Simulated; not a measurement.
# Yb2Ir4, a composed functional: a self-consistent calculation at fixed positions

Program: an electronic-structure code (development build), plane waves with its own PAW datasets. The cell is strained, with displaced atoms. It was generated, and needn't be a real material.

## Input

Lengths are in Å, energies in eV and positions fractional. Keys for the starting density, mixing and convergence are left out.

```yaml
crystal:
  lattice:
    - [0.135164, 3.605937, 3.797112]
    - [3.785442, 0.030852, 3.901423]
    - [3.720523, 3.64533, 0.095771]
  atoms:
    - { symbol: Yb, position: [0.992047, 0.011723, 0.010621] }
    - { symbol: Yb, position: [0.239726, 0.256746, 0.267944] }
    - { symbol: Ir, position: [0.616035, 0.629297, 0.618599] }
    - { symbol: Ir, position: [0.111177, 0.628696, 0.630838] }
    - { symbol: Ir, position: [0.618809, 0.633716, 0.118516] }
    - { symbol: Ir, position: [0.623458, 0.113479, 0.613869] }
kpoints:
  mp_grid: { grid: [4, 4, 4], shift: [0.0, 0.0, 0.0] }
magnetization:
  spin_polarized: false
scf:
  occupations: { method: tetrahedron }
  lower_state_search: "off"
hamiltonian:
  pseudopotentials: { kind: paw }
  xc:
    exchange: { pbe: { weight: 1.0, kappa: 1.084, mu: 0.1402 } }
    correlation: pbesol
basis:
  ecutwfc: 420
```

## Result

- Free energy: -74725.5120 eV per cell, -12454.2520 eV per atom (its zero depends on the PAW datasets)
- Valence electrons: 116
- k-points at the start of the run: 36
- Spin: not polarised

Electrons near each atom are the smooth valence density's integral over a sphere (radii in Å: Yb 1.40, Ir 1.40). The spheres may overlap, only waves up to 11 Å⁻¹ are summed, and the values aren't ionic charges.

| Atom | Electrons |
|---|---|
| Yb 1 | 22.25 |
| Yb 2 | 22.23 |
| Ir 3 | 16.24 |
| Ir 4 | 16.33 |
| Ir 5 | 16.30 |
| Ir 6 | 16.28 |

Long-wave Fourier components of the smooth valence density, as its integral over the cell times exp(-iG·r), in electrons:

| h k l | d, Å | Re | Im |
|---|---|---|---|
| 1 1 1 | 4.367 | 4.22 | -1.84 |
| 0 1 0 | 4.316 | 1.94 | -0.99 |
| 0 0 1 | 4.224 | -1.25 | -2.76 |
| 1 0 0 | 4.162 | 2.33 | -0.43 |
| 1 1 0 | 3.797 | -1.60 | -0.93 |
| 0 1 1 | 3.681 | -2.03 | 0.17 |
| 1 0 1 | 3.610 | 0.56 | 0.58 |
| 1 2 1 | 2.717 | 30.5 | -7.21 |
| 0 1 -1 | 2.620 | 29.8 | 1.29 |
| 2 1 1 | 2.612 | 29.8 | -1.15 |
| 1 1 2 | 2.603 | 29.1 | -5.09 |
| 1 0 -1 | 2.575 | 29.2 | 2.95 |
| 1 -1 0 | 2.553 | 29.1 | 4.46 |
| 2 2 1 | 2.309 | 24.8 | -23.1 |

This state isn't known to be the ground state.
